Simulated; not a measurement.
# Pd3V, r2SCAN: a self-consistent calculation at fixed positions

Program: an electronic-structure code (development build), plane waves with its own PAW datasets. The cell matches entry 2311010 of the Crystallography Open Database, at 1.015 times its volume per atom.

## Input

Lengths are in Å, energies in eV and positions fractional. Keys for the starting density, mixing and convergence are left out.

```yaml
crystal:
  lattice:
    - [-1.93335202, 1.93335202, 3.89635514]
    - [1.93335202, -1.93335202, 3.89635514]
    - [1.93335202, 1.93335202, -3.89635514]
  atoms:
    - { symbol: Pd, position: [0.5, 0.5, 0.0] }
    - { symbol: Pd, position: [0.75, 0.25, 0.5] }
    - { symbol: Pd, position: [0.25, 0.75, 0.5] }
    - { symbol: V, position: [0.0, 0.0, 0.0] }
kpoints:
  mp_grid: { grid: [5, 5, 7], shift: [0.0, 0.0, 0.0] }
magnetization:
  spin_polarized: false
scf:
  occupations: { method: tetrahedron }
  lower_state_search: "off"
hamiltonian:
  pseudopotentials: { kind: paw }
  xc: r2scan
basis:
  ecutwfc: 500
```

## Result

- Free energy: -23875.2499 eV per cell, -5968.8125 eV per atom (its zero depends on the PAW datasets)
- Valence electrons: 67
- k-points at the start of the run: 54
- Spin: not polarised

Electrons near each atom are the smooth valence density's integral over a sphere (radii in Å: Pd 1.40, V 1.40). The spheres may overlap, only waves up to 11 Å⁻¹ are summed, and the values aren't ionic charges.

| Atom | Electrons |
|---|---|
| Pd 1 | 17.49 |
| Pd 2 | 17.47 |
| Pd 3 | 17.47 |
| V 4 | 12.02 |

Long-wave Fourier components of the smooth valence density, as the integral over the cell of the density times exp(-iG·r), in electrons:

| h k l | d, Å | Re | Im |
|---|---|---|---|
| 1 1 -1 | 3.896 | -4.09 | 0.00 |
| 1 0 -1 | 3.464 | -3.83 | 0.00 |
| 0 1 0 | 3.464 | -3.83 | 0.00 |
| 0 1 -1 | 3.464 | -3.83 | 0.00 |
| 1 0 0 | 3.464 | -3.83 | 0.00 |
| 1 -1 0 | 2.734 | -3.08 | 0.00 |
| 0 0 1 | 2.734 | -3.08 | 0.00 |
| 1 1 -2 | 2.238 | 32.2 | 0.00 |
| 2 0 -1 | 2.238 | 32.2 | 0.00 |
| 0 2 -1 | 2.238 | 32.2 | 0.00 |
| 1 1 0 | 2.238 | 32.2 | 0.00 |
| 1 2 -2 | 2.156 | -2.13 | 0.00 |
| 1 2 -1 | 2.156 | -2.13 | 0.00 |
| 2 1 -2 | 2.156 | -2.13 | 0.00 |

This state isn't known to be the ground state.
